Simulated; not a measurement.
# Cr2Ce2S4O2, r2SCAN: a self-consistent calculation at fixed positions

Program: an electronic-structure code (development build), plane waves with its own PAW datasets. The cell is strained, with displaced atoms. It was generated, and needn't be a real material.

## Input

Lengths are in Å, energies in eV and positions fractional. Keys for the starting density, mixing and convergence are left out.

```yaml
crystal:
  lattice:
    - [-0.003594, 0.010813, 3.637306]
    - [0.088662, -8.052647, -0.023227]
    - [5.588211, -0.051986, 1.813064]
  atoms:
    - { symbol: Cr, position: [0.498431, 0.50602, 0.995786] }
    - { symbol: Cr, position: [0.975682, 0.001388, 0.002465] }
    - { symbol: Ce, position: [0.268922, 0.788507, 0.462249] }
    - { symbol: Ce, position: [0.712, 0.198541, 0.526017] }
    - { symbol: S, position: [0.562898, 0.814305, 0.915511] }
    - { symbol: S, position: [0.467024, 0.209372, 0.078822] }
    - { symbol: O, position: [0.833616, 0.944023, 0.333119] }
    - { symbol: O, position: [0.13524, 0.066419, 0.671297] }
    - { symbol: S, position: [0.889335, 0.53387, 0.266768] }
    - { symbol: S, position: [0.163094, 0.477473, 0.735724] }
kpoints:
  mp_grid: { grid: [5, 3, 3], shift: [0.0, 0.5, 0.0] }
magnetization:
  spin_polarized: false
scf:
  occupations: { method: fermi_dirac, width: 0.1468 }
  lower_state_search: standard
hamiltonian:
  pseudopotentials: { kind: paw }
  xc: r2scan
basis:
  ecutwfc: 500
```

## Result

- Free energy: -24718.4449 eV per cell, -2471.8445 eV per atom (its zero depends on the PAW datasets)
- Energy extrapolated to zero smearing: -24717.8182 eV per cell
- Valence electrons: 88
- k-points at the start of the run: 23
- Spin: not polarised

Electrons near each atom are the smooth valence density's integral over a sphere (radii in Å: Cr 1.40, Ce 1.40, S 1.32, O 0.95). The spheres may overlap, only waves up to 11 Å⁻¹ are summed, and the values aren't ionic charges.

| Atom | Electrons |
|---|---|
| Cr 1 | 13.56 |
| Cr 2 | 13.88 |
| Ce 3 | 9.31 |
| Ce 4 | 9.36 |
| S 5 | 5.48 |
| S 6 | 5.44 |
| O 7 | 5.80 |
| O 8 | 5.80 |
| S 9 | 5.47 |
| S 10 | 5.48 |

Long-wave Fourier components of the smooth valence density, as the integral over the cell of the density times exp(-iG·r), in electrons:

| h k l | d, Å | Re | Im |
|---|---|---|---|
| 0 1 0 | 8.051 | 9.26 | 0.38 |
| 0 0 1 | 5.589 | 9.34 | -0.27 |
| 0 1 1 | 4.638 | -1.80 | -0.19 |
| 0 1 -1 | 4.546 | -9.66 | 0.37 |
| 0 2 0 | 4.026 | 19.1 | -2.07 |
| 1 0 0 | 3.461 | 1.55 | 1.77 |
| 1 0 1 | 3.457 | 1.89 | 1.06 |
| 0 2 1 | 3.300 | 23.2 | 1.23 |
| 0 2 -1 | 3.234 | 17.1 | 0.07 |
| 1 -1 0 | 3.193 | 14.0 | 3.27 |
| 1 1 1 | 3.178 | 12.7 | 1.06 |
| 1 -1 1 | 3.175 | 21.5 | 3.42 |
| 1 1 0 | 3.166 | 22.4 | 3.70 |
| 0 0 2 | 2.795 | 18.5 | 1.03 |

This state isn't known to be the ground state. Spin polarisation was switched off, and a magnetic state may lie much lower.
